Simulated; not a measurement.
# B3Ir, a composed functional: a self-consistent calculation at fixed positions

Program: an electronic-structure code (development build), plane waves with its own PAW datasets. The system is an isolated atom, molecule or cluster in a periodic box.

## Input

Lengths are in Å, energies in eV and positions fractional. Keys for the starting density, mixing and convergence are left out.

```yaml
crystal:
  lattice:
    - [13.769252, 0.0, 0.0]
    - [0.0, 13.769252, 0.0]
    - [0.0, 0.0, 13.769252]
  atoms:
    - { symbol: B, position: [0.398513142, 0.354446173, 0.554418114] }
    - { symbol: Ir, position: [0.5, 0.5, 0.5] }
    - { symbol: B, position: [0.58087234, 0.5, 0.663254343] }
    - { symbol: B, position: [0.398513142, 0.645553827, 0.554418114] }
kpoints:
  mp_grid: { grid: [1, 1, 1], shift: [0.0, 0.0, 0.0] }
magnetization:
  spin_polarized: false
scf:
  occupations: { method: fermi_dirac }
  lower_state_search: "off"
hamiltonian:
  pseudopotentials: { kind: paw }
  xc: { exchange: r2scan, correlation: pbe }
basis:
  ecutwfc: 500
```

## Result

- Free energy: -12398.5559 eV per cell, -3099.6390 eV per atom (its zero depends on the PAW datasets)
- Energy extrapolated to zero smearing: -12398.5558 eV per cell
- Valence electrons: 26
- k-points at the start of the run: 1
- Spin: not polarised

Electrons near each atom are the smooth valence density's integral over a sphere (radii in Å: B 1.15, Ir 1.40). The spheres may overlap, only waves up to 11 Å⁻¹ are summed, and the values aren't ionic charges.

| Atom | Electrons |
|---|---|
| B 1 | 1.89 |
| Ir 2 | 15.57 |
| B 3 | 1.91 |
| B 4 | 1.89 |

Long-wave Fourier components of the smooth valence density, as its integral over the cell times exp(-iG·r), in electrons:

| h k l | d, Å | Re | Im |
|---|---|---|---|
| 0 0 1 | 13.769 | -23.4 | 4.45 |
| 0 1 0 | 13.769 | -22.9 | 0.00 |
| 1 0 0 | 13.769 | -23.6 | -2.04 |
| 0 1 1 | 9.736 | 20.6 | -3.51 |
| 0 1 -1 | 9.736 | 20.6 | 3.51 |
| 1 0 1 | 9.736 | 21.4 | -1.14 |
| 1 0 -1 | 9.736 | 21.5 | 6.01 |
| 1 1 0 | 9.736 | 21.1 | 0.62 |
| 1 -1 0 | 9.736 | 21.1 | 0.62 |
| 1 1 1 | 7.950 | -18.7 | 1.72 |
| 1 1 -1 | 7.950 | -19.7 | -3.99 |
| 1 -1 1 | 7.950 | -18.7 | 1.72 |
| 1 -1 -1 | 7.950 | -19.7 | -3.99 |
| 0 0 2 | 6.885 | 17.9 | -5.46 |

This state isn't known to be the ground state.
